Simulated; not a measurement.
# TiCs2Cl5F, HSE06: a self-consistent calculation at fixed positions

Program: an electronic-structure code (development build), plane waves with its own PAW datasets. The cell is a crystal's, with a point defect. It was generated, and needn't be a real material.

## Input

Lengths are in Å, energies in eV and positions fractional. Keys for the starting density, mixing and convergence are left out.

```yaml
crystal:
  lattice:
    - [0.274865, 5.149695, 5.275809]
    - [5.361661, 0.145874, 5.4048]
    - [5.213528, 5.130553, 0.294007]
  atoms:
    - { symbol: Ti, position: [0.039044, 0.989717, 0.970562] }
    - { symbol: Cs, position: [0.259575, 0.294649, 0.231286] }
    - { symbol: Cs, position: [0.718475, 0.702188, 0.81334] }
    - { symbol: Cl, position: [0.777835, 0.265478, 0.19191] }
    - { symbol: F, position: [0.228773, 0.755477, 0.238236] }
    - { symbol: Cl, position: [0.224182, 0.788711, 0.775876] }
    - { symbol: Cl, position: [0.752581, 0.262474, 0.758272] }
    - { symbol: Cl, position: [0.213865, 0.202858, 0.825095] }
    - { symbol: Cl, position: [0.778843, 0.756649, 0.229177] }
kpoints:
  mp_grid: { grid: [2, 2, 2], shift: [0, 0, 0] }
magnetization:
  spin_polarized: false
scf:
  occupations: { method: fermi_dirac }
hamiltonian:
  pseudopotentials: { kind: paw }
  xc: hse06
basis:
  ecutwfc: 420
```

## Result

The hybrid ran on the mesh above. Its free energy and density were then corrected to a 3×3×3 mesh, by adding the change that a PBE run showed between the two meshes.

- Free energy: -20073.1749 eV per cell, -2230.3528 eV per atom (its zero depends on the PAW datasets)
- Valence electrons: 72
- k-points at the start of the run: 8
- Spin: not polarised

Electrons near each atom are the smooth valence density's integral over a sphere (radii in Å: Ti 1.40, Cs 1.40, Cl 1.28, F 0.96). The spheres may overlap, only waves up to 11 Å⁻¹ are summed, and the values aren't ionic charges.

| Atom | Electrons |
|---|---|
| Ti 1 | 11.16 |
| Cs 2 | 6.70 |
| Cs 3 | 6.72 |
| Cl 4 | 6.26 |
| F 5 | 6.65 |
| Cl 6 | 6.37 |
| Cl 7 | 6.21 |
| Cl 8 | 6.35 |
| Cl 9 | 6.22 |

Long-wave Fourier components of the smooth valence density, as its integral over the cell times exp(-iG·r), in electrons:

| h k l | d, Å | Re | Im |
|---|---|---|---|
| 1 1 1 | 6.202 | 17.2 | -1.03 |
| 0 1 0 | 5.971 | 8.85 | 1.49 |
| 1 0 0 | 5.781 | 13.3 | -2.88 |
| 0 0 1 | 5.753 | 20.2 | -0.06 |
| 1 1 0 | 5.178 | 11.5 | -5.99 |
| 0 1 1 | 5.136 | 10.3 | 3.71 |
| 1 0 1 | 5.064 | 7.72 | -1.23 |
| 1 2 1 | 3.804 | 9.18 | 1.18 |
| 2 1 1 | 3.678 | 5.99 | -3.68 |
| 1 1 2 | 3.648 | 6.27 | -2.40 |
| 0 1 -1 | 3.566 | 5.19 | -3.82 |
| 1 -1 0 | 3.566 | 5.49 | -5.51 |
| 1 0 -1 | 3.507 | 9.58 | -1.87 |
| 2 2 1 | 3.221 | 3.14 | -3.91 |

This state isn't known to be the ground state.
